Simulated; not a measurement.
# Cu2Mo2N4, a composed functional: a self-consistent calculation at fixed positions

Program: an electronic-structure code (development build), plane waves with its own PAW datasets. The cell is a known structure type with other elements put in, at an estimated volume. It was generated, and needn't be a real material.

## Input

Lengths are in Å, energies in eV and positions fractional. Keys for the starting density, mixing and convergence are left out.

```yaml
crystal:
  lattice:
    - [2.840971, 0.0, 0.0]
    - [-1.420481, 2.460358, 0.0]
    - [0.0, 0.0, 10.297157]
  atoms:
    - { symbol: Cu, position: [0.0, 0.0, 0.0] }
    - { symbol: Cu, position: [0.0, 0.0, 0.5] }
    - { symbol: Mo, position: [0.33333, 0.66667, 0.75] }
    - { symbol: Mo, position: [0.66666, 0.33333, 0.25] }
    - { symbol: "N", position: [0.33333, 0.66667, 0.1384] }
    - { symbol: "N", position: [0.66666, 0.33333, 0.6384] }
    - { symbol: "N", position: [0.33333, 0.66667, 0.3616] }
    - { symbol: "N", position: [0.66667, 0.33334, 0.8616] }
kpoints:
  mp_grid: { grid: [5, 5, 1], shift: [0, 0, 0] }
magnetization:
  spin_polarized: false
scf:
  occupations: { method: fermi_dirac }
hamiltonian:
  pseudopotentials: { kind: paw }
  xc:
    exchange: pbe
    correlation: pbe
    exx: { coeff: 0.467, omega: 0.171 }
basis:
  ecutwfc: 420
```

## Result

The hybrid ran on the mesh above. Its free energy and density were then corrected to a 7×7×2 mesh, by adding the change that a PBE run showed between the two meshes.

- Free energy: -24699.3306 eV per cell, -3087.4163 eV per atom (its zero depends on the PAW datasets)
- Valence electrons: 86
- k-points at the start of the run: 5
- Spin: not polarised

Electrons near each atom are the smooth valence density's integral over a sphere (radii in Å: Cu 1.40, Mo 1.40, N 1.02). The spheres may overlap, only waves up to 11 Å⁻¹ are summed, and the values aren't ionic charges.

| Atom | Electrons |
|---|---|
| Cu 1 | 18.84 |
| Cu 2 | 18.84 |
| Mo 3 | 13.85 |
| Mo 4 | 13.85 |
| N 5 | 5.21 |
| N 6 | 5.21 |
| N 7 | 5.21 |
| N 8 | 5.21 |

Long-wave Fourier components of the smooth valence density, as its integral over the cell times exp(-iG·r), in electrons:

| h k l | d, Å | Re | Im |
|---|---|---|---|
| 0 0 2 | 5.149 | 9.26 | 0.00 |
| 0 0 4 | 2.574 | 28.9 | 0.00 |
| 1 0 0 | 2.460 | 14.9 | 0.00 |
| 0 1 0 | 2.460 | 14.9 | 0.00 |
| 1 -1 0 | 2.460 | 14.9 | 0.00 |
| 1 0 1 | 2.393 | 2.72 | 0.00 |
| 1 0 -1 | 2.393 | -2.72 | 0.00 |
| 0 1 1 | 2.393 | -2.72 | 0.00 |
| 0 1 -1 | 2.393 | 2.72 | 0.00 |
| 1 -1 1 | 2.393 | -2.72 | 0.00 |
| 1 -1 -1 | 2.393 | 2.72 | 0.00 |
| 0 1 2 | 2.220 | 30.9 | 0.00 |
| 0 1 -2 | 2.220 | 30.9 | 0.00 |
| 1 0 2 | 2.220 | 30.9 | 0.00 |

This state isn't known to be the ground state.
